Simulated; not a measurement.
# O2S2La2Ag2, a composed functional: a self-consistent calculation at fixed positions

Program: an electronic-structure code (development build), plane waves with its own PAW datasets. The cell is a known structure type with other elements put in, then strained and with its atoms displaced. It was generated, and needn't be a real material.

## Input

Lengths are in Å, energies in eV and positions fractional. Keys for the starting density, mixing and convergence are left out.

```yaml
crystal:
  lattice:
    - [4.240675, -0.165962, -0.003315]
    - [-0.165962, 4.216366, 0.221716]
    - [-0.007066, 0.472555, 9.132901]
  atoms:
    - { symbol: O, position: [0.246035, 0.713944, 0.997426] }
    - { symbol: O, position: [0.772163, 0.194497, 0.024265] }
    - { symbol: S, position: [0.278716, 0.244568, 0.633517] }
    - { symbol: S, position: [0.757151, 0.742942, 0.336644] }
    - { symbol: La, position: [0.277033, 0.278356, 0.120262] }
    - { symbol: La, position: [0.693804, 0.801277, 0.839071] }
    - { symbol: Ag, position: [0.26858, 0.756723, 0.496622] }
    - { symbol: Ag, position: [0.781695, 0.228767, 0.495986] }
kpoints:
  mp_grid: { grid: [4, 4, 2], shift: [0.0, 0.5, 0.0] }
magnetization:
  spin_polarized: false
scf:
  occupations: { method: fermi_dirac }
  lower_state_search: "off"
hamiltonian:
  pseudopotentials: { kind: paw }
  xc: { exchange: r2scan, correlation: pbe }
basis:
  ecutwfc: 500
```

## Result

- Free energy: -30694.3857 eV per cell, -3836.7982 eV per atom (its zero depends on the PAW datasets)
- Energy extrapolated to zero smearing: -30694.3856 eV per cell
- Valence electrons: 84
- k-points at the start of the run: 16
- Spin: not polarised

Electrons near each atom are the smooth valence density's integral over a sphere (radii in Å: O 0.95, S 1.32, La 1.40, Ag 1.40). The spheres may overlap, only waves up to 11 Å⁻¹ are summed, and the values aren't ionic charges.

| Atom | Electrons |
|---|---|
| O 1 | 5.76 |
| O 2 | 5.69 |
| S 3 | 5.53 |
| S 4 | 5.40 |
| La 5 | 8.36 |
| La 6 | 8.06 |
| Ag 7 | 18.23 |
| Ag 8 | 18.23 |

Long-wave Fourier components of the smooth valence density, as its integral over the cell times exp(-iG·r), in electrons:

| h k l | d, Å | Re | Im |
|---|---|---|---|
| 0 0 1 | 9.095 | -18.9 | -0.83 |
| 0 0 2 | 4.548 | 37.1 | -1.25 |
| 1 0 0 | 4.231 | -1.64 | -0.48 |
| 0 1 0 | 4.190 | 4.19 | 0.04 |
| 0 1 1 | 3.965 | -5.04 | 1.53 |
| 1 0 1 | 3.843 | -3.00 | -2.48 |
| 1 0 -1 | 3.829 | -0.41 | 1.09 |
| 0 1 -1 | 3.663 | 1.24 | -2.56 |
| 0 1 2 | 3.255 | -13.3 | -1.28 |
| 1 0 2 | 3.105 | -9.11 | -3.42 |
| 1 -1 0 | 3.101 | -20.9 | 10.2 |
| 1 0 -2 | 3.091 | 13.8 | -3.23 |
| 0 0 3 | 3.032 | -18.4 | -4.85 |
| 1 -1 -1 | 3.003 | 19.0 | -0.79 |

This state isn't known to be the ground state.
